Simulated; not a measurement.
# Mo2As2O10, a composed functional: a self-consistent calculation at fixed positions

Program: an electronic-structure code (development build), plane waves with its own PAW datasets. The cell is a known structure type with other elements put in, then strained and with its atoms displaced. It was generated, and needn't be a real material.

## Input

Lengths are in Å, energies in eV and positions fractional. Keys for the starting density, mixing and convergence are left out.

```yaml
crystal:
  lattice:
    - [3.798212, 3.688554, 0.0035]
    - [3.796032, -3.686316, -0.013061]
    - [3.557093, -0.013681, -6.556273]
  atoms:
    - { symbol: Mo, position: [0.727983, 0.265051, 0.505072] }
    - { symbol: Mo, position: [0.257562, 0.727643, 0.997228] }
    - { symbol: As, position: [0.84919, 0.644328, 0.771716] }
    - { symbol: As, position: [0.594756, 0.833782, 0.271311] }
    - { symbol: O, position: [0.080623, 0.402839, 0.272279] }
    - { symbol: O, position: [0.392193, 0.05834, 0.785434] }
    - { symbol: O, position: [0.907196, 0.868252, 0.58627] }
    - { symbol: O, position: [0.927377, 0.924063, 0.05634] }
    - { symbol: O, position: [0.058026, 0.529143, 0.870154] }
    - { symbol: O, position: [0.555442, 0.080266, 0.349872] }
    - { symbol: O, position: [0.813994, 0.396586, 0.729394] }
    - { symbol: O, position: [0.376035, 0.762273, 0.229158] }
    - { symbol: O, position: [0.567238, 0.547867, 0.954071] }
    - { symbol: O, position: [0.53132, 0.548352, 0.465246] }
kpoints:
  mp_grid: { grid: [4, 4, 3], shift: [0.0, 0.0, 0.0] }
magnetization:
  spin_polarized: false
scf:
  occupations: { method: fermi_dirac }
  lower_state_search: "off"
hamiltonian:
  pseudopotentials: { kind: paw }
  xc: { exchange: { b88: 0.12, slater: 0.88 }, correlation: lda }
basis:
  ecutwfc: 420
```

## Result

- Free energy: -24868.0561 eV per cell, -1776.2897 eV per atom (its zero depends on the PAW datasets)
- Energy extrapolated to zero smearing: -24867.9114 eV per cell
- Valence electrons: 118
- k-points at the start of the run: 26
- Spin: not polarised

Electrons near each atom are the smooth valence density's integral over a sphere (radii in Å: Mo 1.40, As 1.40, O 0.95). The spheres may overlap, only waves up to 11 Å⁻¹ are summed, and the values aren't ionic charges.

| Atom | Electrons |
|---|---|
| Mo 1 | 12.83 |
| Mo 2 | 13.21 |
| As 3 | 20.34 |
| As 4 | 18.47 |
| O 5 | 5.54 |
| O 6 | 5.60 |
| O 7 | 6.22 |
| O 8 | 5.63 |
| O 9 | 5.96 |
| O 10 | 5.85 |
| O 11 | 6.08 |
| O 12 | 6.35 |
| O 13 | 5.98 |
| O 14 | 5.95 |

Long-wave Fourier components of the smooth valence density, as its integral over the cell times exp(-iG·r), in electrons:

| h k l | d, Å | Re | Im |
|---|---|---|---|
| 0 0 1 | 6.552 | 1.43 | 1.42 |
| 1 0 0 | 4.954 | -6.91 | 20.5 |
| 0 1 0 | 4.941 | -9.65 | 25.2 |
| 0 1 1 | 4.868 | -0.60 | 6.05 |
| 1 0 1 | 4.859 | -0.99 | -1.21 |
| 1 1 1 | 3.795 | -1.73 | -4.19 |
| 1 -1 0 | 3.687 | -16.7 | -0.31 |
| 1 0 -1 | 3.415 | 15.7 | -38.6 |
| 0 1 -1 | 3.404 | -8.21 | 33.1 |
| 1 1 0 | 3.335 | -4.21 | -5.02 |
| 0 1 2 | 3.333 | -0.79 | -17.1 |
| 1 0 2 | 3.323 | 1.77 | -16.1 |
| 0 0 2 | 3.276 | -9.37 | 12.6 |
| 1 1 2 | 3.235 | 52.6 | -0.85 |

This state isn't known to be the ground state.
